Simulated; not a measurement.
# Ge2Au2N2, r2SCAN: a self-consistent calculation at fixed positions

Program: an electronic-structure code (development build), plane waves with its own PAW datasets. The cell is a known structure type with other elements put in, at an estimated volume. It was generated, and needn't be a real material.

## Input

Lengths are in Å, energies in eV and positions fractional. Keys for the starting density, mixing and convergence are left out.

```yaml
crystal:
  lattice:
    - [1.93089, 3.344396, 0.0]
    - [-1.93089, 3.344396, 0.0]
    - [0.0, 0.0, 6.871081]
  atoms:
    - { symbol: Ge, position: [0.3333, 0.3334, 0.2289] }
    - { symbol: Ge, position: [0.6666, 0.6667, 0.7289] }
    - { symbol: Au, position: [0.3333, 0.3334, 0.77] }
    - { symbol: Au, position: [0.6666, 0.6667, 0.27] }
    - { symbol: "N", position: [0.0, 0.0, 0.0042] }
    - { symbol: "N", position: [0.0, 0.0, 0.5042] }
kpoints:
  mp_grid: { grid: [5, 5, 3], shift: [0.0, 0.0, 0.0] }
magnetization:
  spin_polarized: false
scf:
  occupations: { method: fermi_dirac, width: 0.0221 }
  lower_state_search: "off"
hamiltonian:
  pseudopotentials: { kind: paw }
  xc: r2scan
basis:
  ecutwfc: 500
```

## Result

- Free energy: -35691.1373 eV per cell, -5948.5229 eV per atom (its zero depends on the PAW datasets)
- Energy extrapolated to zero smearing: -35691.1352 eV per cell
- Valence electrons: 76
- k-points at the start of the run: 24
- Spin: not polarised

Electrons near each atom are the smooth valence density's integral over a sphere (radii in Å: Ge 1.40, Au 1.40, N 1.02). The spheres may overlap, only waves up to 11 Å⁻¹ are summed, and the values aren't ionic charges.

| Atom | Electrons |
|---|---|
| Ge 1 | 13.50 |
| Ge 2 | 13.50 |
| Au 3 | 18.24 |
| Au 4 | 18.24 |
| N 5 | 4.36 |
| N 6 | 4.36 |

Long-wave Fourier components of the smooth valence density, as its integral over the cell times exp(-iG·r), in electrons:

| h k l | d, Å | Re | Im |
|---|---|---|---|
| 0 0 2 | 3.436 | -37.7 | 0.63 |
| 1 0 0 | 3.344 | -15.6 | -0.01 |
| 0 1 0 | 3.344 | -15.6 | 0.01 |
| 1 1 0 | 3.344 | -15.6 | 0.00 |
| 1 0 1 | 3.007 | 3.66 | -4.69 |
| 1 0 -1 | 3.007 | -3.66 | -4.69 |
| 0 1 1 | 3.007 | 3.66 | -4.69 |
| 0 1 -1 | 3.007 | -3.66 | -4.69 |
| 1 1 1 | 3.007 | -3.66 | 4.69 |
| 1 1 -1 | 3.007 | 3.66 | 4.69 |
| 0 1 2 | 2.396 | 22.2 | -0.39 |
| 0 1 -2 | 2.396 | 22.2 | 0.38 |
| 1 0 2 | 2.396 | 22.2 | -0.38 |
| 1 0 -2 | 2.396 | 22.2 | 0.39 |

This state isn't known to be the ground state.
